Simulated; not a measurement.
# Sr4Fe2P2O6, r2SCAN: a self-consistent calculation at fixed positions

Program: an electronic-structure code (development build), plane waves with its own PAW datasets. The cell is a known structure type with other elements put in, at an estimated volume. It was generated, and needn't be a real material.

## Input

Lengths are in Å, energies in eV and positions fractional. Keys for the starting density, mixing and convergence are left out.

```yaml
crystal:
  lattice:
    - [3.959986, 0.0, 0.0]
    - [0.0, 3.959986, 0.0]
    - [0.0, 0.0, 13.493505]
  atoms:
    - { symbol: Sr, position: [0.25, 0.25, 0.1219] }
    - { symbol: Sr, position: [0.75, 0.75, 0.8781] }
    - { symbol: Sr, position: [0.25, 0.25, 0.39498] }
    - { symbol: Sr, position: [0.75, 0.75, 0.60502] }
    - { symbol: Fe, position: [0.75, 0.75, 0.27216] }
    - { symbol: Fe, position: [0.25, 0.25, 0.72784] }
    - { symbol: P, position: [0.75, 0.75, 0.0674] }
    - { symbol: P, position: [0.25, 0.25, 0.9326] }
    - { symbol: O, position: [0.25, 0.75, 0.2461] }
    - { symbol: O, position: [0.75, 0.25, 0.2461] }
    - { symbol: O, position: [0.75, 0.25, 0.7539] }
    - { symbol: O, position: [0.25, 0.75, 0.7539] }
    - { symbol: O, position: [0.75, 0.75, 0.4188] }
    - { symbol: O, position: [0.25, 0.25, 0.5812] }
kpoints:
  mp_grid: { grid: [5, 5, 2], shift: [0.5, 0.5, 0.0] }
magnetization:
  spin_polarized: false
scf:
  occupations: { method: fermi_dirac }
  lower_state_search: "off"
hamiltonian:
  pseudopotentials: { kind: paw }
  xc: r2scan
basis:
  ecutwfc: 500
```

## Result

- Free energy: -28127.2080 eV per cell, -2009.0863 eV per atom (its zero depends on the PAW datasets)
- Energy extrapolated to zero smearing: -28126.9465 eV per cell
- Valence electrons: 118
- k-points at the start of the run: 12
- Spin: not polarised

Electrons near each atom are the smooth valence density's integral over a sphere (radii in Å: Sr 1.40, Fe 1.40, P 1.39, O 0.95). The spheres may overlap, only waves up to 11 Å⁻¹ are summed, and the values aren't ionic charges.

| Atom | Electrons |
|---|---|
| Sr 1 | 8.29 |
| Sr 2 | 8.29 |
| Sr 3 | 8.02 |
| Sr 4 | 8.02 |
| Fe 5 | 15.98 |
| Fe 6 | 15.98 |
| P 7 | 4.39 |
| P 8 | 4.39 |
| O 9 | 5.64 |
| O 10 | 5.64 |
| O 11 | 5.64 |
| O 12 | 5.64 |
| O 13 | 5.61 |
| O 14 | 5.61 |

Long-wave Fourier components of the smooth valence density, as its integral over the cell times exp(-iG·r), in electrons:

| h k l | d, Å | Re | Im |
|---|---|---|---|
| 0 0 1 | 13.493 | -6.72 | 0.00 |
| 0 0 2 | 6.747 | -35.0 | 0.00 |
| 0 0 3 | 4.498 | 7.20 | 0.00 |
| 0 1 1 | 3.800 | 16.7 | 0.00 |
| 0 1 -1 | 3.800 | -16.7 | 0.00 |
| 1 0 1 | 3.800 | 16.7 | 0.00 |
| 1 0 -1 | 3.800 | -16.7 | 0.00 |
| 0 1 2 | 3.415 | -12.0 | 0.00 |
| 0 1 -2 | 3.415 | 12.0 | 0.00 |
| 1 0 2 | 3.415 | -12.0 | 0.00 |
| 1 0 -2 | 3.415 | 12.0 | 0.00 |
| 0 0 4 | 3.373 | 14.9 | 0.00 |
| 0 1 3 | 2.972 | -23.4 | 0.00 |
| 0 1 -3 | 2.972 | 23.4 | 0.00 |

This state isn't known to be the ground state.
